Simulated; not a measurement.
# La2GeCuO6, PBE: a self-consistent calculation at fixed positions

Program: an electronic-structure code (development build), plane waves with its own PAW datasets. The cell is a known structure type with other elements put in, at an estimated volume. It was generated, and needn't be a real material.

## Input

Lengths are in Å, energies in eV and positions fractional. Keys for the starting density, mixing and convergence are left out.

```yaml
crystal:
  lattice:
    - [2.780086, 1.605082, 4.481595]
    - [-2.780086, 1.605082, 4.481595]
    - [0.0, -3.210164, 4.481595]
  atoms:
    - { symbol: La, position: [0.752, 0.752, 0.752] }
    - { symbol: Ge, position: [0.503, 0.503, 0.503] }
    - { symbol: Cu, position: [0.0, 0.0, 0.0] }
    - { symbol: O, position: [0.69, 0.255, 0.789] }
    - { symbol: O, position: [0.789, 0.69, 0.255] }
    - { symbol: O, position: [0.255, 0.789, 0.69] }
    - { symbol: O, position: [0.208, 0.324, 0.735] }
    - { symbol: O, position: [0.735, 0.208, 0.324] }
    - { symbol: O, position: [0.324, 0.735, 0.208] }
    - { symbol: La, position: [0.248, 0.248, 0.248] }
kpoints:
  mp_grid: { grid: [4, 4, 4], shift: [0.0, 0.0, 0.0] }
magnetization:
  spin_polarized: false
scf:
  occupations: { method: fermi_dirac, width: 0.0433 }
  lower_state_search: "off"
hamiltonian:
  pseudopotentials: { kind: paw }
  xc: pbe
basis:
  ecutwfc: 420
```

## Result

- Free energy: -26832.8865 eV per cell, -2683.2886 eV per atom (its zero depends on the PAW datasets)
- Energy extrapolated to zero smearing: -26832.8681 eV per cell
- Valence electrons: 91
- k-points at the start of the run: 14
- Spin: not polarised

Electrons near each atom are the smooth valence density's integral over a sphere (radii in Å: La 1.40, Ge 1.40, Cu 1.40, O 0.95). The spheres may overlap, only waves up to 11 Å⁻¹ are summed, and the values aren't ionic charges.

| Atom | Electrons |
|---|---|
| La 1 | 8.16 |
| Ge 2 | 14.77 |
| Cu 3 | 18.82 |
| O 4 | 5.73 |
| O 5 | 5.73 |
| O 6 | 5.73 |
| O 7 | 5.72 |
| O 8 | 5.72 |
| O 9 | 5.72 |
| La 10 | 8.12 |

Long-wave Fourier components of the smooth valence density, as its integral over the cell times exp(-iG·r), in electrons:

| h k l | d, Å | Re | Im |
|---|---|---|---|
| 0 0 1 | 4.533 | 3.02 | 0.42 |
| 0 1 0 | 4.533 | 3.02 | 0.42 |
| 1 0 0 | 4.533 | 3.02 | 0.42 |
| 1 1 1 | 4.482 | 1.38 | 0.61 |
| 1 1 0 | 3.915 | 24.4 | 0.22 |
| 0 1 1 | 3.915 | 24.4 | 0.22 |
| 1 0 1 | 3.915 | 24.4 | 0.22 |
| 0 1 -1 | 2.780 | 20.7 | 0.75 |
| 1 0 -1 | 2.780 | 20.7 | -0.75 |
| 1 -1 0 | 2.780 | 20.7 | 0.75 |
| 1 1 2 | 2.756 | 22.6 | -0.16 |
| 1 2 1 | 2.756 | 22.6 | -0.16 |
| 2 1 1 | 2.756 | 22.6 | -0.16 |
| 1 1 -1 | 2.370 | 5.61 | -0.47 |

This state isn't known to be the ground state.
